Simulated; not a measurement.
# HoSe, PBE +U: a self-consistent calculation at fixed positions

Program: an electronic-structure code (development build), plane waves with its own PAW datasets. The cell is a known structure type with other elements put in, then strained and with its atoms displaced. It was generated, and needn't be a real material.

## Input

Lengths are in Å, energies in eV and positions fractional. Keys for the starting density, mixing and convergence are left out.

```yaml
crystal:
  lattice:
    - [0.061105, 3.065503, 3.034853]
    - [3.145718, 0.087504, 3.008454]
    - [3.1868, 3.080186, 0.046422]
  atoms:
    - { symbol: Ho, position: [0.00927, 0.017996, 0.984945], spin: 4.0 }
    - { symbol: Se, position: [0.469578, 0.508219, 0.507159] }
kpoints:
  mp_grid: { grid: [5, 5, 5], shift: [0.0, 0.5, 0.0] }
magnetization:
  spin_polarized: true
scf:
  occupations: { method: gaussian, width: 0.0324 }
hamiltonian:
  pseudopotentials: { kind: paw }
  xc: pbe
  hubbard:
    projectors: all-electron-ortho-atomic
    sites: [{ species: Ho, l: f, u: 3.48, j: 0.61 }]
basis:
  ecutwfc: 420
```

## Result

- Free energy: -16792.6484 eV per cell, -8396.3242 eV per atom (its zero depends on the PAW datasets)
- Energy extrapolated to zero smearing: -16792.6484 eV per cell
- Valence electrons: 37
- k-points at the start of the run: 63
- Spin: collinear
- Total spin moment of the cell: about 3.0 μB

Electrons near each atom are the smooth valence density's integral over a sphere (radii in Å: Ho 1.40, Se 1.40). The spheres may overlap, only waves up to 11 Å⁻¹ are summed, and the values aren't ionic charges. The spin moments are the program's own, from other spheres that don't overlap.

| Atom | Electrons | Spin moment, μB |
|---|---|---|
| Ho 1 | 18.95 | 3.02 |
| Se 2 | 15.12 | -0.02 |

Eigenvalues of the Hubbard occupation matrices (spin up; spin down):

- Ho 1 4f: 0.99 0.99 0.99 1.00 1.00 1.00 1.00; 0.00 0.00 0.00 0.98 0.98 0.99 0.99

Long-wave Fourier components of the smooth valence density, as its integral over the cell times exp(-iG·r), in electrons:

| h k l | d, Å | Re | Im |
|---|---|---|---|
| 1 1 1 | 3.600 | 3.03 | -2.33 |
| 0 0 1 | 3.526 | 2.94 | 1.97 |
| 1 0 0 | 3.507 | 3.19 | -3.17 |
| 0 1 0 | 3.465 | 2.90 | -1.07 |
| 0 1 1 | 3.134 | 25.3 | -1.35 |
| 1 0 1 | 3.027 | 24.6 | 2.11 |
| 1 1 0 | 2.998 | 24.3 | -0.80 |
| 1 1 2 | 2.214 | 19.2 | 0.61 |
| 1 2 1 | 2.173 | 18.7 | -1.61 |
| 1 0 -1 | 2.160 | 18.4 | 0.37 |
| 2 1 1 | 2.156 | 18.3 | 0.95 |
| 1 -1 0 | 2.142 | 18.3 | 2.56 |
| 0 1 -1 | 2.105 | 18.0 | -2.14 |
| 1 2 2 | 1.901 | 1.61 | -0.85 |

This state isn't known to be the ground state. An open f shell has many self-consistent states, and a run often ends in a higher one.
